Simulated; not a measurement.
# CoS4Mo2, PBE +U: a self-consistent calculation at fixed positions

Program: an electronic-structure code (development build), plane waves with its own PAW datasets. The cell matches entry 2106827 of the Crystallography Open Database, at 0.996 times its volume per atom.

## Input

Lengths are in Å, energies in eV and positions fractional. Keys for the starting density, mixing and convergence are left out.

```yaml
crystal:
  lattice:
    - [6.53573422, 1.63605538, 0.0]
    - [6.53573422, -1.63605538, 0.0]
    - [2.84656662, 0.0, -5.1544182]
  atoms:
    - { symbol: Co, position: [0.0, 0.0, 0.0], spin: 3.0 }
    - { symbol: S, position: [0.3622, 0.3622, 0.2984] }
    - { symbol: S, position: [0.6378, 0.6378, 0.7016] }
    - { symbol: S, position: [0.1045, 0.1045, 0.2321] }
    - { symbol: S, position: [0.8955, 0.8955, 0.7679] }
    - { symbol: Mo, position: [0.2569, 0.2569, 0.7957], spin: -2.0 }
    - { symbol: Mo, position: [0.7431, 0.7431, 0.2043], spin: 2.0 }
kpoints:
  mp_grid: { grid: [6, 6, 4], shift: [0.5, 0.5, 0.0] }
magnetization:
  spin_polarized: true
scf:
  occupations: { method: fermi_dirac }
hamiltonian:
  pseudopotentials: { kind: paw }
  xc: pbe
  hubbard:
    projectors: all-electron-ortho-atomic
    sites:
      - { species: Co, l: d, u_eff: 5.63 }
      - { species: Mo, l: d, u_eff: 2.86 }
      - { species: S, l: p, u_eff: 0.0 }
    v: [{ species: [Co, S], l: [d, p], v: 1.2, r_cut: 2.824 }]
basis:
  ecutwfc: 420
```

## Result

- Free energy: -18641.9325 eV per cell, -2663.1332 eV per atom (its zero depends on the PAW datasets)
- Energy extrapolated to zero smearing: -18641.9242 eV per cell
- Valence electrons: 69
- k-points at the start of the run: 45
- Spin: collinear
- Total spin moment of the cell: about 3.0 μB

Electrons near each atom are the smooth valence density's integral over a sphere (radii in Å: Co 1.39, S 1.32, Mo 1.40). The spheres may overlap, only waves up to 11 Å⁻¹ are summed, and the values aren't ionic charges. The spin moments are the program's own, from other spheres that don't overlap.

| Atom | Electrons | Spin moment, μB |
|---|---|---|
| Co 1 | 16.55 | 2.38 |
| S 2 | 5.57 | 0.10 |
| S 3 | 5.57 | 0.05 |
| S 4 | 5.64 | 0.03 |
| S 5 | 5.64 | 0.03 |
| Mo 6 | 12.91 | -1.08 |
| Mo 7 | 12.91 | 1.27 |

Long-wave Fourier components of the smooth valence density, as its integral over the cell times exp(-iG·r), in electrons:

| h k l | d, Å | Re | Im |
|---|---|---|---|
| 1 1 0 | 5.721 | -6.89 | 0.00 |
| 1 1 1 | 5.315 | 7.37 | 0.00 |
| 0 0 1 | 5.154 | 19.7 | 0.00 |
| 2 2 1 | 3.257 | 16.9 | 0.01 |
| 1 1 -1 | 3.147 | 9.99 | 0.00 |
| 1 0 0 | 3.146 | 12.8 | -0.01 |
| 0 1 0 | 3.146 | 12.8 | -0.01 |
| 1 1 2 | 2.942 | 19.6 | 0.01 |
| 2 2 0 | 2.861 | 17.8 | 0.00 |
| 0 1 1 | 2.860 | 21.0 | 0.00 |
| 1 0 1 | 2.860 | 21.0 | 0.00 |
| 2 2 2 | 2.657 | 8.95 | 0.00 |
| 0 0 2 | 2.577 | -6.26 | -0.02 |
| 2 1 1 | 2.577 | -6.92 | -0.01 |

This state isn't known to be the ground state.
